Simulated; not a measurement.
# NiF6Pt, PBE +U: a self-consistent calculation at fixed positions

Program: an electronic-structure code (development build), plane waves with its own PAW datasets. The cell is a slab in vacuum. It was generated, and needn't be a real material.

## Input

Lengths are in Å, energies in eV and positions fractional. Keys for the starting density, mixing and convergence are left out.

```yaml
crystal:
  lattice:
    - [5.325383, 0.0, 0.0]
    - [-0.127592, 5.211551, 0.0]
    - [0.0, 0.0, 15.279559]
  atoms:
    - { symbol: Ni, position: [0.630294, 0.342064, 0.070488] }
    - { symbol: F, position: [0.849602, 0.002268, 0.043572] }
    - { symbol: F, position: [0.11361, 0.965171, 0.195838] }
    - { symbol: F, position: [0.955385, 0.538409, 0.106439] }
    - { symbol: F, position: [0.44474, 0.630776, 0.101029] }
    - { symbol: F, position: [0.626946, 0.197103, 0.199686] }
    - { symbol: F, position: [0.333603, 0.129401, 0.040688] }
    - { symbol: Pt, position: [0.139565, 0.832288, 0.068911] }
kpoints:
  mp_grid: { grid: [4, 4, 1], shift: [0.5, 0.0, 0.0] }
magnetization:
  spin_polarized: true
scf:
  occupations: { method: fermi_dirac }
hamiltonian:
  pseudopotentials: { kind: paw }
  xc: pbe
  hubbard:
    projectors: all-electron-ortho-atomic
    sites: [{ species: Ni, l: d, u_eff: 4.65 }]
basis:
  ecutwfc: 420
```

## Result

- Free energy: -23203.2516 eV per cell, -2900.4065 eV per atom (its zero depends on the PAW datasets)
- Energy extrapolated to zero smearing: -23203.1669 eV per cell
- Valence electrons: 78
- k-points at the start of the run: 8
- Spin: collinear
- Total spin moment of the cell: about 1.9 μB

Electrons near each atom are the smooth valence density's integral over a sphere (radii in Å: Ni 1.38, F 0.96, Pt 1.40). The spheres may overlap, only waves up to 11 Å⁻¹ are summed, and the values aren't ionic charges. The spin moments are the program's own, from other spheres that don't overlap.

| Atom | Electrons | Spin moment, μB |
|---|---|---|
| Ni 1 | 17.28 | 1.63 |
| F 2 | 6.76 | 0.02 |
| F 3 | 6.50 | -0.13 |
| F 4 | 6.73 | 0.02 |
| F 5 | 6.71 | 0.03 |
| F 6 | 6.48 | 0.44 |
| F 7 | 6.77 | 0.02 |
| Pt 8 | 17.48 | -0.12 |

Eigenvalues of the Hubbard occupation matrices (spin up; spin down):

- Ni 1 3d: 0.99 0.99 1.00 1.00 1.00; 0.11 0.14 0.99 1.00 1.00

Long-wave Fourier components of the smooth valence density, as its integral over the cell times exp(-iG·r), in electrons:

| h k l | d, Å | Re | Im |
|---|---|---|---|
| 0 0 1 | 15.280 | 60.6 | -40.4 |
| 0 0 2 | 7.640 | 25.5 | -53.6 |
| 1 0 0 | 5.324 | -0.45 | -0.06 |
| 0 1 0 | 5.212 | 7.32 | -3.82 |
| 0 0 3 | 5.093 | 1.12 | -43.3 |
| 1 0 1 | 5.027 | -0.09 | -0.39 |
| 1 0 -1 | 5.027 | -1.16 | -0.48 |
| 0 1 1 | 4.933 | 1.22 | -5.14 |
| 0 1 -1 | 4.933 | 5.90 | 1.96 |
| 1 0 2 | 4.368 | -0.61 | -0.40 |
| 1 0 -2 | 4.368 | -1.37 | -1.36 |
| 0 1 2 | 4.305 | -0.77 | 1.92 |
| 0 1 -2 | 4.305 | -0.80 | 0.01 |
| 0 0 4 | 3.820 | -6.24 | -31.9 |

This state isn't known to be the ground state.
